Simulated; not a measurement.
# Hg4Zn4Br4S4, a composed functional: a self-consistent calculation at fixed positions

Program: an electronic-structure code (development build), plane waves with its own PAW datasets. The cell is a known structure type with other elements put in, at an estimated volume, with no exact symmetry. It was generated, and needn't be a real material.

## Input

Lengths are in Å, energies in eV and positions fractional. Keys for the starting density, mixing and convergence are left out.

```yaml
crystal:
  lattice:
    - [8.98336399, 0.02719587, -0.0254059]
    - [4.46394503, -9.06697482, -0.04266686]
    - [0.01300829, -0.01504252, -4.60170234]
  atoms:
    - { symbol: Hg, position: [0.731678, 0.999574, 0.474981] }
    - { symbol: Hg, position: [0.275815, 0.003505, 0.504302] }
    - { symbol: Hg, position: [0.867899, 0.293596, 0.505938] }
    - { symbol: Hg, position: [0.121457, 0.73301, 0.475472] }
    - { symbol: Zn, position: [0.605366, 0.283026, 0.050157] }
    - { symbol: Zn, position: [0.42456, 0.715664, 0.019031] }
    - { symbol: Zn, position: [0.882865, 0.706628, 0.967086] }
    - { symbol: Zn, position: [0.126655, 0.294212, 0.011757] }
    - { symbol: Br, position: [0.769163, 0.497862, 0.012273] }
    - { symbol: Br, position: [0.273789, 0.483721, 0.0026] }
    - { symbol: Br, position: [0.529638, 0.983261, 0.97697] }
    - { symbol: Br, position: [0.98714, 0.004478, 0.005285] }
    - { symbol: S, position: [0.598849, 0.243818, 0.464528] }
    - { symbol: S, position: [0.39293, 0.742133, 0.488408] }
    - { symbol: S, position: [0.860909, 0.752256, 0.502214] }
    - { symbol: S, position: [0.104437, 0.265635, 0.532164] }
kpoints:
  mp_grid: { grid: [3, 2, 4], shift: [0.0, 0.0, 0.5] }
magnetization:
  spin_polarized: false
scf:
  occupations: { method: fermi_dirac }
  lower_state_search: "off"
hamiltonian:
  pseudopotentials: { kind: paw }
  xc: { exchange: { b88: 0.21, slater: 0.79 }, correlation: pbe }
basis:
  ecutwfc: 420
```

## Result

- Free energy: -81209.3727 eV per cell, -5075.5858 eV per atom (its zero depends on the PAW datasets)
- Energy extrapolated to zero smearing: -81209.2666 eV per cell
- Valence electrons: 180
- k-points at the start of the run: 12
- Spin: not polarised

Electrons near each atom are the smooth valence density's integral over a sphere (radii in Å: Hg 1.40, Zn 1.40, Br 1.40, S 1.32). The spheres may overlap, only waves up to 11 Å⁻¹ are summed, and the values aren't ionic charges.

| Atom | Electrons |
|---|---|
| Hg 1 | 18.85 |
| Hg 2 | 18.59 |
| Hg 3 | 18.89 |
| Hg 4 | 18.65 |
| Zn 5 | 11.51 |
| Zn 6 | 11.25 |
| Zn 7 | 11.29 |
| Zn 8 | 11.24 |
| Br 9 | 6.01 |
| Br 10 | 5.98 |
| Br 11 | 5.98 |
| Br 12 | 5.96 |
| S 13 | 5.67 |
| S 14 | 5.41 |
| S 15 | 5.65 |
| S 16 | 5.89 |

Long-wave Fourier components of the smooth valence density, as its integral over the cell times exp(-iG·r), in electrons:

| h k l | d, Å | Re | Im |
|---|---|---|---|
| 0 1 0 | 9.080 | 19.1 | 0.00 |
| 1 0 0 | 8.072 | 17.2 | 4.51 |
| 1 1 0 | 8.032 | 10.3 | -0.73 |
| 1 -1 0 | 5.034 | -27.8 | 0.30 |
| 1 2 0 | 5.006 | -27.4 | 4.24 |
| 0 0 1 | 4.602 | -21.6 | -7.17 |
| 0 2 0 | 4.540 | -30.2 | 6.25 |
| 2 1 0 | 4.492 | -35.0 | 1.28 |
| 0 1 1 | 4.116 | -34.7 | -0.67 |
| 0 1 -1 | 4.094 | -31.7 | 0.47 |
| 2 0 0 | 4.036 | -18.6 | 1.36 |
| 2 2 0 | 4.016 | -31.7 | 3.26 |
| 1 1 1 | 4.007 | -9.75 | -6.25 |
| 1 0 1 | 4.001 | -17.0 | 4.63 |

This state isn't known to be the ground state.
